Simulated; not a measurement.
# Nd2Se2, r2SCAN: a self-consistent calculation at fixed positions

Program: an electronic-structure code (development build), plane waves with its own PAW datasets. The cell is a known structure type with other elements put in, at an estimated volume. It was generated, and needn't be a real material.

## Input

Lengths are in Å, energies in eV and positions fractional. Keys for the starting density, mixing and convergence are left out.

```yaml
crystal:
  lattice:
    - [0.0, 5.75707187, 5.75707187]
    - [2.87853594, 0.0, 2.87853594]
    - [2.87853594, 2.87853594, 0.0]
  atoms:
    - { symbol: Nd, position: [0.25, 0.5, 0.5], spin: 3.0 }
    - { symbol: Nd, position: [0.75, 0.5, 0.5], spin: 3.0 }
    - { symbol: Se, position: [0.0, 0.0, 0.0] }
    - { symbol: Se, position: [0.5, 0.0, 0.0] }
kpoints:
  mp_grid: { grid: [3, 5, 5], shift: [0.0, 0.0, 0.0] }
magnetization:
  spin_polarized: true
scf:
  occupations: { method: fermi_dirac }
hamiltonian:
  pseudopotentials: { kind: paw }
  xc: r2scan
basis:
  ecutwfc: 500
```

## Result

- Free energy: -25655.5663 eV per cell, -6413.8916 eV per atom (its zero depends on the PAW datasets)
- Energy extrapolated to zero smearing: -25655.4951 eV per cell
- Valence electrons: 60
- k-points at the start of the run: 38 (the crystal's symmetry wasn't imposed)
- Spin: collinear
- Total spin moment of the cell: about 7.2 μB

Electrons near each atom are the smooth valence density's integral over a sphere (radii in Å: Nd 1.40, Se 1.40). The spheres may overlap, only waves up to 11 Å⁻¹ are summed, and the values aren't ionic charges. The spin moments are the program's own, from other spheres that don't overlap.

| Atom | Electrons | Spin moment, μB |
|---|---|---|
| Nd 1 | 11.65 | 3.39 |
| Nd 2 | 11.65 | 3.39 |
| Se 3 | 15.35 | -0.04 |
| Se 4 | 15.35 | -0.04 |

Long-wave Fourier components of the smooth valence density, as its integral over the cell times exp(-iG·r), in electrons:

| h k l | d, Å | Re | Im |
|---|---|---|---|
| 0 0 1 | 3.324 | 8.43 | 0.00 |
| 0 1 0 | 3.324 | 8.43 | 0.00 |
| 2 1 1 | 3.324 | 8.43 | 0.00 |
| 2 0 0 | 3.324 | 8.43 | 0.00 |
| 0 1 1 | 2.878 | 33.9 | 0.00 |
| 2 0 1 | 2.878 | 33.9 | 0.00 |
| 2 1 0 | 2.878 | 33.9 | 0.00 |
| 0 1 -1 | 2.035 | 22.5 | 0.00 |
| 2 1 2 | 2.035 | 22.5 | 0.00 |
| 2 2 1 | 2.035 | 22.5 | 0.00 |
| 2 0 -1 | 2.035 | 22.6 | 0.00 |
| 2 -1 0 | 2.035 | 22.6 | 0.00 |
| 4 1 1 | 2.035 | 22.6 | 0.00 |
| 2 2 2 | 1.736 | 9.02 | 0.00 |

This state isn't known to be the ground state. An open f shell has many self-consistent states, and a run often ends in a higher one.
